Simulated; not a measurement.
# La2NiO4, r2SCAN +U: a self-consistent calculation at fixed positions

Program: an electronic-structure code (development build), plane waves with its own PAW datasets. The cell matches entry 1533571 of the Crystallography Open Database, at 1.036 times its volume per atom.

## Input

Lengths are in Å, energies in eV and positions fractional. Keys for the starting density, mixing and convergence are left out.

```yaml
crystal:
  lattice:
    - [-1.96519126, 1.96519126, 6.45209887]
    - [1.96519126, -1.96519126, 6.45209887]
    - [1.96519126, 1.96519126, -6.45209887]
  atoms:
    - { symbol: La, position: [0.3618, 0.3618, 0.0] }
    - { symbol: La, position: [0.6382, 0.6382, 0.0] }
    - { symbol: Ni, position: [0.0, 0.0, 0.0] }
    - { symbol: O, position: [0.5, 0.0, 0.5] }
    - { symbol: O, position: [0.0, 0.5, 0.5] }
    - { symbol: O, position: [0.175, 0.175, 0.0] }
    - { symbol: O, position: [0.825, 0.825, 0.0] }
kpoints:
  mp_grid: { grid: [5, 5, 6], shift: [0.5, 0.5, 0.5] }
magnetization:
  spin_polarized: true
scf:
  occupations: { method: fermi_dirac, width: 0.0657 }
hamiltonian:
  pseudopotentials: { kind: paw }
  xc: r2scan
  hubbard:
    projectors: all-electron-ortho-atomic
    sites: [{ species: Ni, l: d, u: 3.54, j: 0.95 }]
basis:
  ecutwfc: 500
```

## Result

- Free energy: -20658.8281 eV per cell, -2951.2612 eV per atom (its zero depends on the PAW datasets)
- Energy extrapolated to zero smearing: -20658.8278 eV per cell
- Valence electrons: 64
- k-points at the start of the run: 45
- Spin: collinear
- Total spin moment of the cell: about 2.0 μB

Electrons near each atom are the smooth valence density's integral over a sphere (radii in Å: La 1.40, Ni 1.38, O 0.95). The spheres may overlap, only waves up to 11 Å⁻¹ are summed, and the values aren't ionic charges. The spin moments are the program's own, from other spheres that don't overlap.

| Atom | Electrons | Spin moment, μB |
|---|---|---|
| La 1 | 8.11 | 0.00 |
| La 2 | 8.11 | 0.00 |
| Ni 3 | 17.95 | 1.69 |
| O 4 | 5.77 | 0.07 |
| O 5 | 5.77 | 0.07 |
| O 6 | 5.62 | 0.04 |
| O 7 | 5.62 | 0.04 |

Eigenvalues of the Hubbard occupation matrices (spin up; spin down):

- Ni 3 3d: 0.99 0.99 0.99 0.99 0.99; 0.11 0.16 0.99 0.99 0.99

Long-wave Fourier components of the smooth valence density, as its integral over the cell times exp(-iG·r), in electrons:

| h k l | d, Å | Re | Im |
|---|---|---|---|
| 1 1 -1 | 6.452 | 18.7 | 0.00 |
| 0 1 0 | 3.760 | 12.2 | 0.00 |
| 0 1 -1 | 3.760 | 12.2 | 0.00 |
| 1 0 0 | 3.760 | 12.2 | 0.00 |
| 1 0 -1 | 3.760 | 12.2 | 0.00 |
| 2 2 -2 | 3.226 | 12.1 | 0.00 |
| 1 2 -2 | 2.901 | 10.9 | 0.00 |
| 1 2 -1 | 2.901 | 10.9 | 0.00 |
| 2 1 -2 | 2.901 | 10.9 | 0.00 |
| 2 1 -1 | 2.901 | 10.9 | 0.00 |
| 0 0 1 | 2.779 | 20.0 | 0.00 |
| 1 -1 0 | 2.779 | 20.0 | 0.00 |
| 0 2 -1 | 2.553 | -1.50 | 0.00 |
| 1 1 0 | 2.553 | -1.50 | 0.00 |

This state isn't known to be the ground state.
